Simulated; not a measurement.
# AgAlS2, PBE: a self-consistent calculation at fixed positions

Program: an electronic-structure code (development build), plane waves with its own PAW datasets. The cell is strained, with displaced atoms. It was generated, and needn't be a real material.

## Input

Lengths are in Å, energies in eV and positions fractional. Keys for the starting density, mixing and convergence are left out.

```yaml
crystal:
  lattice:
    - [3.353194, -0.088195, 0.052195]
    - [-1.752976, 3.047406, 0.012612]
    - [0.102003, 0.087351, 6.63995]
  atoms:
    - { symbol: Ag, position: [0.33962, 0.671533, 0.563716] }
    - { symbol: Al, position: [0.969738, 0.994798, 0.996518] }
    - { symbol: S, position: [0.369137, 0.64075, 0.182698] }
    - { symbol: S, position: [0.672155, 0.293277, 0.809792] }
kpoints:
  mp_grid: { grid: [6, 6, 3], shift: [0.0, 0.5, 0.0] }
magnetization:
  spin_polarized: false
scf:
  occupations: { method: fermi_dirac }
  lower_state_search: "off"
hamiltonian:
  pseudopotentials: { kind: paw }
  xc: pbe
basis:
  ecutwfc: 420
```

## Result

- Free energy: -9934.0159 eV per cell, -2483.5040 eV per atom (its zero depends on the PAW datasets)
- Energy extrapolated to zero smearing: -9934.0158 eV per cell
- Valence electrons: 34
- k-points at the start of the run: 54
- Spin: not polarised

Electrons near each atom are the smooth valence density's integral over a sphere (radii in Å: Ag 1.40, Al 1.40, S 1.32). The spheres may overlap, only waves up to 11 Å⁻¹ are summed, and the values aren't ionic charges.

| Atom | Electrons |
|---|---|
| Ag 1 | 18.07 |
| Al 2 | 2.89 |
| S 3 | 5.62 |
| S 4 | 5.71 |

Long-wave Fourier components of the smooth valence density, as the integral over the cell of the density times exp(-iG·r), in electrons:

| h k l | d, Å | Re | Im |
|---|---|---|---|
| 0 0 1 | 6.636 | -9.83 | 6.81 |
| 0 0 2 | 3.318 | 5.79 | -9.91 |
| 0 1 0 | 2.999 | -7.87 | 10.6 |
| 1 -1 0 | 2.991 | -8.01 | 11.9 |
| 1 0 0 | 2.861 | -8.97 | -9.85 |
| 0 1 1 | 2.762 | 4.26 | -11.1 |
| 1 -1 1 | 2.742 | 4.38 | -12.5 |
| 1 -1 -1 | 2.712 | 5.44 | -5.43 |
| 0 1 -1 | 2.706 | 5.05 | -8.11 |
| 1 0 1 | 2.667 | 5.57 | 7.10 |
| 1 0 -1 | 2.590 | 4.00 | 10.8 |
| 0 1 2 | 2.256 | 5.52 | 9.97 |
| 1 -1 2 | 2.238 | 5.16 | 8.60 |
| 0 0 3 | 2.212 | -5.87 | 8.69 |

This state isn't known to be the ground state.
